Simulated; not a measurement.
# SrPbO3, r2SCAN: a self-consistent calculation at fixed positions

Program: an electronic-structure code (development build), plane waves with its own PAW datasets. The cell is a crystal's, with a point defect. It was generated, and needn't be a real material.

## Input

Lengths are in Å, energies in eV and positions fractional. Keys for the starting density, mixing and convergence are left out.

```yaml
crystal:
  lattice:
    - [4.285878, 0.018756, 0.031391]
    - [0.018756, 4.195235, -0.015157]
    - [0.031391, -0.015157, 4.209391]
  atoms:
    - { symbol: Sr, position: [0.986812, 0.051367, 0.052863] }
    - { symbol: Pb, position: [0.508091, 0.493139, 0.542318] }
    - { symbol: O, position: [0.49522, 0.514982, 0.012909] }
    - { symbol: O, position: [0.091186, 0.523267, 0.528161] }
    - { symbol: O, position: [0.597486, 0.029109, 0.516834] }
kpoints:
  mp_grid: { grid: [4, 4, 4], shift: [0.0, 0.5, 0.5] }
magnetization:
  spin_polarized: false
scf:
  occupations: { method: fermi_dirac }
  lower_state_search: "off"
hamiltonian:
  pseudopotentials: { kind: paw }
  xc: r2scan
basis:
  ecutwfc: 500
```

## Result

- Free energy: -17181.2646 eV per cell, -3436.2529 eV per atom (its zero depends on the PAW datasets)
- Energy extrapolated to zero smearing: -17181.2642 eV per cell
- Valence electrons: 42
- k-points at the start of the run: 32
- Spin: not polarised

Electrons near each atom are the smooth valence density's integral over a sphere (radii in Å: Sr 1.40, Pb 1.40, O 0.95). The spheres may overlap, only waves up to 11 Å⁻¹ are summed, and the values aren't ionic charges.

| Atom | Electrons |
|---|---|
| Sr 1 | 7.94 |
| Pb 2 | 12.83 |
| O 3 | 5.73 |
| O 4 | 5.83 |
| O 5 | 5.73 |

Long-wave Fourier components of the smooth valence density, as the integral over the cell of the density times exp(-iG·r), in electrons:

| h k l | d, Å | Re | Im |
|---|---|---|---|
| 1 0 0 | 4.285 | -8.60 | 1.09 |
| 0 0 1 | 4.209 | -8.60 | 1.53 |
| 0 1 0 | 4.195 | -8.99 | -2.11 |
| 1 0 1 | 3.025 | 7.08 | -3.14 |
| 1 1 0 | 3.011 | 9.86 | 4.86 |
| 1 -1 0 | 2.985 | 7.75 | 5.50 |
| 0 1 -1 | 2.982 | 7.06 | 2.83 |
| 1 0 -1 | 2.981 | 6.61 | 2.43 |
| 0 1 1 | 2.960 | 6.22 | -3.75 |
| 1 1 1 | 2.455 | 5.90 | -6.92 |
| 1 -1 1 | 2.453 | 8.35 | -1.66 |
| 1 1 -1 | 2.443 | 7.88 | -5.57 |
| 1 -1 -1 | 2.417 | 7.85 | -0.07 |
| 2 0 0 | 2.143 | 13.4 | -6.13 |

This state isn't known to be the ground state.
